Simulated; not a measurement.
# Cr2O4, r2SCAN: a self-consistent calculation at fixed positions

Program: an electronic-structure code (development build), plane waves with its own PAW datasets. The cell is a known structure type with other elements put in, at an estimated volume. It was generated, and needn't be a real material.

## Input

Lengths are in Å, energies in eV and positions fractional. Keys for the starting density, mixing and convergence are left out.

```yaml
crystal:
  lattice:
    - [4.4135653, 0.0, 0.0]
    - [0.0, 4.4135653, 0.0]
    - [0.0, 0.0, 2.90126455]
  atoms:
    - { symbol: Cr, position: [0.0, 0.0, 0.0], spin: 2.0 }
    - { symbol: Cr, position: [0.5, 0.5, 0.5], spin: 2.0 }
    - { symbol: O, position: [0.304, 0.304, 0.0] }
    - { symbol: O, position: [0.696, 0.696, 0.0] }
    - { symbol: O, position: [0.804, 0.196, 0.5] }
    - { symbol: O, position: [0.196, 0.804, 0.5] }
kpoints:
  mp_grid: { grid: [4, 4, 6], shift: [0.0, 0.0, 0.5] }
magnetization:
  spin_polarized: true
scf:
  occupations: { method: gaussian, width: 0.0337 }
hamiltonian:
  pseudopotentials: { kind: paw }
  xc: r2scan
basis:
  ecutwfc: 500
```

## Result

- Free energy: -9042.4678 eV per cell, -1507.0780 eV per atom (its zero depends on the PAW datasets)
- Energy extrapolated to zero smearing: -9042.4675 eV per cell
- Valence electrons: 52
- k-points at the start of the run: 18
- Spin: collinear
- Total spin moment of the cell: about 4.0 μB

Electrons near each atom are the smooth valence density's integral over a sphere (radii in Å: Cr 1.40, O 0.95). The spheres may overlap, only waves up to 11 Å⁻¹ are summed, and the values aren't ionic charges. The spin moments are the program's own, from other spheres that don't overlap.

| Atom | Electrons | Spin moment, μB |
|---|---|---|
| Cr 1 | 14.73 | 1.84 |
| Cr 2 | 14.73 | 1.84 |
| O 3 | 5.78 | -0.11 |
| O 4 | 5.78 | -0.11 |
| O 5 | 5.78 | -0.11 |
| O 6 | 5.78 | -0.11 |

Long-wave Fourier components of the smooth valence density, as its integral over the cell times exp(-iG·r), in electrons:

| h k l | d, Å | Re | Im |
|---|---|---|---|
| 1 1 0 | 3.121 | 20.8 | 0.00 |
| 1 -1 0 | 3.121 | 20.8 | 0.00 |
| 0 1 1 | 2.424 | 10.7 | 0.00 |
| 0 1 -1 | 2.424 | 10.7 | 0.00 |
| 1 0 1 | 2.424 | 10.7 | 0.00 |
| 1 0 -1 | 2.424 | 10.7 | 0.00 |
| 0 2 0 | 2.207 | 3.88 | 0.00 |
| 2 0 0 | 2.207 | 3.88 | 0.00 |
| 1 1 1 | 2.125 | -11.7 | 0.00 |
| 1 1 -1 | 2.125 | -11.7 | 0.00 |
| 1 -1 1 | 2.125 | 11.7 | 0.00 |
| 1 -1 -1 | 2.125 | 11.7 | 0.00 |
| 1 2 0 | 1.974 | 7.11 | 0.00 |
| 1 -2 0 | 1.974 | -7.11 | 0.00 |

This state isn't known to be the ground state.
